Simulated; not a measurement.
# HPt, r2SCAN50: a self-consistent calculation at fixed positions

Program: an electronic-structure code (development build), plane waves with its own PAW datasets. The cell is a known structure type with other elements put in, then strained and with its atoms displaced. It was generated, and needn't be a real material.

## Input

Lengths are in Å, energies in eV and positions fractional. Keys for the starting density, mixing and convergence are left out.

```yaml
crystal:
  lattice:
    - [0.026288, 2.127569, 2.085649]
    - [2.084344, 0.034466, 2.077471]
    - [2.082167, 2.117214, 0.036643]
  atoms:
    - { symbol: H, position: [0.98662, 0.033448, 0.87728] }
    - { symbol: Pt, position: [0.460874, 0.47735, 0.458804] }
kpoints:
  mp_grid: { grid: [5, 5, 5], shift: [0, 0, 0] }
magnetization:
  spin_polarized: false
scf:
  occupations: { method: fermi_dirac }
hamiltonian:
  pseudopotentials: { kind: paw }
  xc: r2scan50
basis:
  ecutwfc: 500
```

## Result

The hybrid ran on the mesh above. Its free energy and density were then corrected to a 7×7×7 mesh, by adding the change that an r2SCAN run showed between the two meshes.

- Free energy: -12545.3552 eV per cell, -6272.6776 eV per atom (its zero depends on the PAW datasets)
- Valence electrons: 19
- k-points at the start of the run: 63
- Spin: not polarised

Electrons near each atom are the smooth valence density's integral over a sphere (radii in Å: H 0.66, Pt 1.40). The spheres may overlap, only waves up to 11 Å⁻¹ are summed, and the values aren't ionic charges.

| Atom | Electrons |
|---|---|
| H 1 | 0.58 |
| Pt 2 | 17.13 |

Long-wave Fourier components of the smooth valence density, as its integral over the cell times exp(-iG·r), in electrons:

| h k l | d, Å | Re | Im |
|---|---|---|---|
| 1 1 1 | 2.438 | -6.55 | -4.96 |
| 1 0 0 | 2.397 | -7.79 | -2.05 |
| 0 1 0 | 2.386 | -7.92 | -1.31 |
| 0 0 1 | 2.382 | -7.83 | -1.81 |
| 1 0 1 | 2.105 | 6.37 | 3.66 |
| 0 1 1 | 2.070 | 6.56 | 2.85 |
| 1 1 0 | 2.063 | 6.61 | 2.51 |
| 2 1 1 | 1.489 | 2.18 | 2.65 |
| 1 1 2 | 1.484 | 2.01 | 2.71 |
| 1 2 1 | 1.471 | 2.38 | 2.30 |
| 1 -1 0 | 1.468 | 3.28 | 0.38 |
| 0 1 -1 | 1.458 | 3.12 | -0.51 |
| 1 0 -1 | 1.451 | 3.14 | -0.16 |
| 2 1 2 | 1.278 | -0.75 | -1.62 |

This state isn't known to be the ground state.
